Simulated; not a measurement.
# Sb4Ti2, LDA with spin-orbit coupling: a self-consistent calculation at fixed positions

Program: an electronic-structure code (development build), plane waves with its own PAW datasets. The cell matches entry 8100156 of the Crystallography Open Database, at 0.972 times its volume per atom.

## Input

Lengths are in Å, energies in eV and positions fractional. Keys for the starting density, mixing and convergence are left out.

```yaml
crystal:
  lattice:
    - [-3.294505, 3.294505, 2.875709]
    - [3.294505, -3.294505, 2.875709]
    - [3.294505, 3.294505, -2.875709]
  atoms:
    - { symbol: Sb, position: [0.65159, 0.15159, 0.80318] }
    - { symbol: Sb, position: [0.15159, 0.34841, 0.5] }
    - { symbol: Sb, position: [0.34841, 0.84841, 0.19682] }
    - { symbol: Sb, position: [0.84841, 0.65159, 0.5] }
    - { symbol: Ti, position: [0.25, 0.25, 0.0] }
    - { symbol: Ti, position: [0.75, 0.75, 0.0] }
kpoints:
  mp_grid: { grid: [4, 4, 4], shift: [0.0, 0.0, 0.0] }
magnetization:
  noncollinear: true
  spin_orbit: true
scf:
  occupations: { method: fermi_dirac, width: 0.1059 }
hamiltonian:
  pseudopotentials: { kind: paw_fr }
  xc: lda
basis:
  ecutwfc: 420
```

## Result

- Free energy: -30256.1998 eV per cell, -5042.7000 eV per atom (its zero depends on the PAW datasets)
- Energy extrapolated to zero smearing: -30256.1631 eV per cell
- Valence electrons: 84
- k-points at the start of the run: 64 (the crystal's symmetry wasn't imposed)
- Spin: spinor wavefunctions, with every site's spin moment under 0.01 μB

Electrons near each atom are the smooth valence density's integral over a sphere (radii in Å: Sb 1.40, Ti 1.40). The spheres may overlap, only waves up to 11 Å⁻¹ are summed, and the values aren't ionic charges.

| Atom | Electrons |
|---|---|
| Sb 1 | 13.23 |
| Sb 2 | 13.23 |
| Sb 3 | 13.23 |
| Sb 4 | 13.23 |
| Ti 5 | 11.00 |
| Ti 6 | 11.00 |

Long-wave Fourier components of the smooth valence density, as its integral over the cell times exp(-iG·r), in electrons:

| h k l | d, Å | Re | Im |
|---|---|---|---|
| 0 0 1 | 4.659 | 3.34 | 0.00 |
| 1 -1 0 | 4.659 | 3.34 | 0.00 |
| 1 -1 -1 | 3.295 | 3.20 | 0.00 |
| 1 -1 1 | 3.295 | 3.20 | 0.00 |
| 1 1 -1 | 2.876 | 20.2 | 0.00 |
| 0 1 1 | 2.623 | 24.2 | 0.00 |
| 0 1 -2 | 2.623 | -24.2 | 0.00 |
| 1 0 1 | 2.623 | -24.2 | 0.00 |
| 1 0 -2 | 2.623 | 24.2 | 0.00 |
| 1 -2 0 | 2.623 | -24.2 | 0.00 |
| 1 -2 1 | 2.623 | 24.2 | 0.00 |
| 2 -1 0 | 2.623 | 24.2 | 0.00 |
| 2 -1 -1 | 2.623 | -24.2 | 0.00 |
| 0 2 -1 | 2.447 | -21.9 | 0.00 |

This state isn't known to be the ground state.
